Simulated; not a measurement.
# W4Mg4, PBE: a self-consistent calculation at fixed positions

Program: an electronic-structure code (development build), plane waves with its own PAW datasets. The cell is a crystal's, with a point defect. It was generated, and needn't be a real material.

## Input

Lengths are in Å, energies in eV and positions fractional. Keys for the starting density, mixing and convergence are left out.

```yaml
crystal:
  lattice:
    - [4.845728, 0.086278, -5.002326]
    - [0.003596, 5.825999, -0.095857]
    - [4.651185, -0.080332, 4.762566]
  atoms:
    - { symbol: W, position: [0.356918, 0.182063, 0.615733] }
    - { symbol: W, position: [0.831486, 0.154434, 0.10922] }
    - { symbol: W, position: [0.104526, 0.835081, 0.83884] }
    - { symbol: Mg, position: [0.653694, 0.830544, 0.393263] }
    - { symbol: Mg, position: [0.142028, 0.681867, 0.362986] }
    - { symbol: Mg, position: [0.63628, 0.664284, 0.869696] }
    - { symbol: W, position: [0.392304, 0.30401, 0.147672] }
    - { symbol: Mg, position: [0.902404, 0.272444, 0.632673] }
kpoints:
  mp_grid: { grid: [3, 3, 3], shift: [0.0, 0.5, 0.0] }
magnetization:
  spin_polarized: false
scf:
  occupations: { method: fermi_dirac }
  lower_state_search: "off"
hamiltonian:
  pseudopotentials: { kind: paw }
  xc: pbe
basis:
  ecutwfc: 420
```

## Result

- Free energy: -49214.3012 eV per cell, -6151.7877 eV per atom (its zero depends on the PAW datasets)
- Energy extrapolated to zero smearing: -49214.0588 eV per cell
- Valence electrons: 96
- k-points at the start of the run: 14
- Spin: not polarised

Electrons near each atom are the smooth valence density's integral over a sphere (radii in Å: W 1.40, Mg 1.40). The spheres may overlap, only waves up to 11 Å⁻¹ are summed, and the values aren't ionic charges.

| Atom | Electrons |
|---|---|
| W 1 | 11.76 |
| W 2 | 11.78 |
| W 3 | 11.77 |
| Mg 4 | 8.68 |
| Mg 5 | 8.64 |
| Mg 6 | 8.62 |
| W 7 | 11.73 |
| Mg 8 | 8.67 |

Long-wave Fourier components of the smooth valence density, as its integral over the cell times exp(-iG·r), in electrons:

| h k l | d, Å | Re | Im |
|---|---|---|---|
| 1 0 0 | 6.960 | 0.55 | -1.54 |
| 0 0 1 | 6.653 | 1.11 | 1.76 |
| 0 1 0 | 5.824 | 8.36 | -6.51 |
| 1 0 -1 | 4.876 | -2.36 | -0.20 |
| 1 0 1 | 4.745 | 3.03 | 12.1 |
| 1 1 0 | 4.520 | 3.10 | 8.28 |
| 0 1 -1 | 4.432 | 2.22 | -3.38 |
| 1 -1 0 | 4.415 | 5.68 | -2.55 |
| 0 1 1 | 4.333 | -4.07 | 1.54 |
| 1 1 -1 | 3.802 | -2.49 | 0.58 |
| 1 1 1 | 3.679 | 33.8 | 2.50 |
| 1 -1 -1 | 3.679 | -2.84 | -5.83 |
| 1 -1 1 | 3.678 | 20.4 | 0.99 |
| 2 0 0 | 3.480 | -5.12 | 0.64 |

This state isn't known to be the ground state.
